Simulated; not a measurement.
# InB2Fe2, r2SCANh: a self-consistent calculation at fixed positions

Program: an electronic-structure code (development build), plane waves with its own PAW datasets. The cell is a known structure type with other elements put in, then strained and with its atoms displaced. It was generated, and needn't be a real material.

## Input

Lengths are in Å, energies in eV and positions fractional. Keys for the starting density, mixing and convergence are left out.

```yaml
crystal:
  lattice:
    - [3.200082, -0.004593, 0.043723]
    - [1.60872, -5.936826, 0.049771]
    - [-0.043005, 0.014528, -3.085201]
  atoms:
    - { symbol: In, position: [0.043847, 0.025798, 0.034529] }
    - { symbol: B, position: [0.189313, 0.552619, 0.979535] }
    - { symbol: B, position: [0.731039, 0.426041, 0.016119] }
    - { symbol: Fe, position: [0.265782, 0.337379, 0.566302], spin: 4.0 }
    - { symbol: Fe, position: [0.596349, 0.698514, 0.539391], spin: -4.0 }
kpoints:
  mp_grid: { grid: [4, 2, 4], shift: [0, 0, 0] }
magnetization:
  spin_polarized: true
scf:
  occupations: { method: fermi_dirac, width: 0.0148 }
hamiltonian:
  pseudopotentials: { kind: paw }
  xc: r2scanh
basis:
  ecutwfc: 500
```

## Result

The hybrid ran on the mesh above. Its free energy and density were then corrected to a 6×3×6 mesh, by adding the change that an r2SCAN run showed between the two meshes.

- Free energy: -14893.0271 eV per cell, -2978.6054 eV per atom (its zero depends on the PAW datasets)
- Valence electrons: 51
- k-points at the start of the run: 20
- Spin: collinear
- Total spin moment of the cell: about -0.4 μB

Electrons near each atom are the smooth valence density's integral over a sphere (radii in Å: In 1.40, B 1.15, Fe 1.40). The spheres may overlap, only waves up to 11 Å⁻¹ are summed, and the values aren't ionic charges. The spin moments are the program's own, from other spheres that don't overlap.

| Atom | Electrons | Spin moment, μB |
|---|---|---|
| In 1 | 11.61 | 0.03 |
| B 2 | 3.41 | 0.00 |
| B 3 | 3.22 | 0.01 |
| Fe 4 | 16.30 | 2.10 |
| Fe 5 | 15.72 | -2.49 |

Long-wave Fourier components of the smooth valence density, as its integral over the cell times exp(-iG·r), in electrons:

| h k l | d, Å | Re | Im |
|---|---|---|---|
| 0 1 0 | 5.934 | -5.84 | -0.70 |
| 1 1 0 | 3.091 | -4.75 | -7.22 |
| 1 0 0 | 3.087 | -2.86 | -7.06 |
| 0 0 1 | 3.084 | -11.5 | 6.02 |
| 0 2 0 | 2.967 | -5.17 | 1.19 |
| 0 1 -1 | 2.747 | 12.1 | 2.00 |
| 0 1 1 | 2.726 | 13.9 | -7.42 |
| 1 2 0 | 2.491 | 23.6 | 0.07 |
| 1 -1 0 | 2.484 | 22.5 | 9.59 |
| 1 1 -1 | 2.216 | 15.1 | 6.09 |
| 1 0 -1 | 2.209 | 11.1 | 5.20 |
| 1 0 1 | 2.156 | 15.3 | -1.33 |
| 1 1 1 | 2.152 | 13.2 | -3.27 |
| 0 2 -1 | 2.148 | 18.5 | 0.86 |

This state isn't known to be the ground state.
